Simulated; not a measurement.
# CoMg7F16, r2SCAN: a self-consistent calculation at fixed positions

Program: an electronic-structure code (development build), plane waves with its own PAW datasets. The cell is a crystal's, with a point defect. It was generated, and needn't be a real material.

## Input

Lengths are in Å, energies in eV and positions fractional. Keys for the starting density, mixing and convergence are left out.

```yaml
crystal:
  lattice:
    - [4.68190031, 4.68190031, 0.0]
    - [-4.68190031, 4.68190031, 0.0]
    - [0.0, 0.0, 6.1801084]
  atoms:
    - { symbol: Co, position: [0.0, 0.0, 0.0] }
    - { symbol: Mg, position: [0.0, 0.0, 0.5] }
    - { symbol: Mg, position: [0.5, 0.5, 0.0] }
    - { symbol: Mg, position: [0.5, 0.5, 0.5] }
    - { symbol: Mg, position: [0.5, 0.0, 0.25] }
    - { symbol: Mg, position: [0.5, 0.0, 0.75] }
    - { symbol: Mg, position: [0.0, 0.5, 0.25] }
    - { symbol: Mg, position: [0.0, 0.5, 0.75] }
    - { symbol: F, position: [0.304, 0.0, 0.0] }
    - { symbol: F, position: [0.304, 0.0, 0.5] }
    - { symbol: F, position: [0.804, 0.5, 0.0] }
    - { symbol: F, position: [0.804, 0.5, 0.5] }
    - { symbol: F, position: [0.696, 0.0, 0.0] }
    - { symbol: F, position: [0.696, 0.0, 0.5] }
    - { symbol: F, position: [0.196, 0.5, 0.0] }
    - { symbol: F, position: [0.196, 0.5, 0.5] }
    - { symbol: F, position: [0.5, 0.696, 0.25] }
    - { symbol: F, position: [0.5, 0.696, 0.75] }
    - { symbol: F, position: [0.0, 0.196, 0.25] }
    - { symbol: F, position: [0.0, 0.196, 0.75] }
    - { symbol: F, position: [0.5, 0.304, 0.25] }
    - { symbol: F, position: [0.5, 0.304, 0.75] }
    - { symbol: F, position: [0.0, 0.804, 0.25] }
    - { symbol: F, position: [0.0, 0.804, 0.75] }
kpoints:
  mp_grid: { grid: [3, 3, 3], shift: [0.5, 0.5, 0.5] }
magnetization:
  spin_polarized: true
  initial_magnetization: 4.0
scf:
  occupations: { method: gaussian, width: 0.0444 }
hamiltonian:
  pseudopotentials: { kind: paw }
  xc: r2scan
basis:
  ecutwfc: 500
total_charge: 1
```

## Result

- Free energy: -31617.0023 eV per cell, -1317.3751 eV per atom (its zero depends on the PAW datasets)
- Energy extrapolated to zero smearing: -31617.0023 eV per cell
- Valence electrons: 198
- k-points at the start of the run: 8
- Spin: collinear
- Total spin moment of the cell: about -4.0 μB

Electrons near each atom are the smooth valence density's integral over a sphere (radii in Å: Co 1.39, Mg 1.40, F 0.96). The spheres may overlap, only waves up to 11 Å⁻¹ are summed, and the values aren't ionic charges. The spin moments are the program's own, from other spheres that don't overlap.

| Atom | Electrons | Spin moment, μB |
|---|---|---|
| Co 1 | 16.23 | -3.17 |
| Mg 2 | 9.66 | 0.00 |
| Mg 3 | 9.67 | 0.00 |
| Mg 4 | 9.65 | 0.00 |
| Mg 5 | 9.65 | 0.00 |
| Mg 6 | 9.65 | 0.00 |
| Mg 7 | 9.66 | 0.00 |
| Mg 8 | 9.66 | 0.00 |
| F 9 | 6.75 | -0.12 |
| F 10 | 6.79 | 0.00 |
| F 11 | 6.79 | 0.00 |
| F 12 | 6.79 | -0.01 |
| F 13 | 6.75 | -0.12 |
| F 14 | 6.79 | 0.00 |
| F 15 | 6.79 | 0.00 |
| F 16 | 6.79 | -0.01 |
| F 17 | 6.79 | 0.00 |
| F 18 | 6.79 | 0.00 |
| F 19 | 6.76 | -0.10 |
| F 20 | 6.76 | -0.10 |
| F 21 | 6.79 | 0.00 |
| F 22 | 6.79 | 0.00 |
| F 23 | 6.76 | -0.10 |
| F 24 | 6.76 | -0.10 |

Long-wave Fourier components of the smooth valence density, as its integral over the cell times exp(-iG·r), in electrons:

| h k l | d, Å | Re | Im |
|---|---|---|---|
| 0 1 0 | 6.621 | 6.21 | 0.00 |
| 1 0 0 | 6.621 | 6.27 | 0.00 |
| 0 0 1 | 6.180 | 6.27 | 0.00 |
| 1 1 0 | 4.682 | 6.06 | 0.00 |
| 1 -1 0 | 4.682 | 6.06 | 0.00 |
| 0 1 1 | 4.518 | 5.80 | 0.00 |
| 0 1 -1 | 4.518 | 5.80 | 0.00 |
| 1 0 1 | 4.518 | 6.10 | 0.00 |
| 1 0 -1 | 4.518 | 6.10 | 0.00 |
| 1 1 1 | 3.732 | 5.70 | 0.00 |
| 1 1 -1 | 3.732 | 5.70 | 0.00 |
| 1 -1 1 | 3.732 | 5.70 | 0.00 |
| 1 -1 -1 | 3.732 | 5.70 | 0.00 |
| 0 2 0 | 3.311 | 74.2 | 0.00 |

This state isn't known to be the ground state.
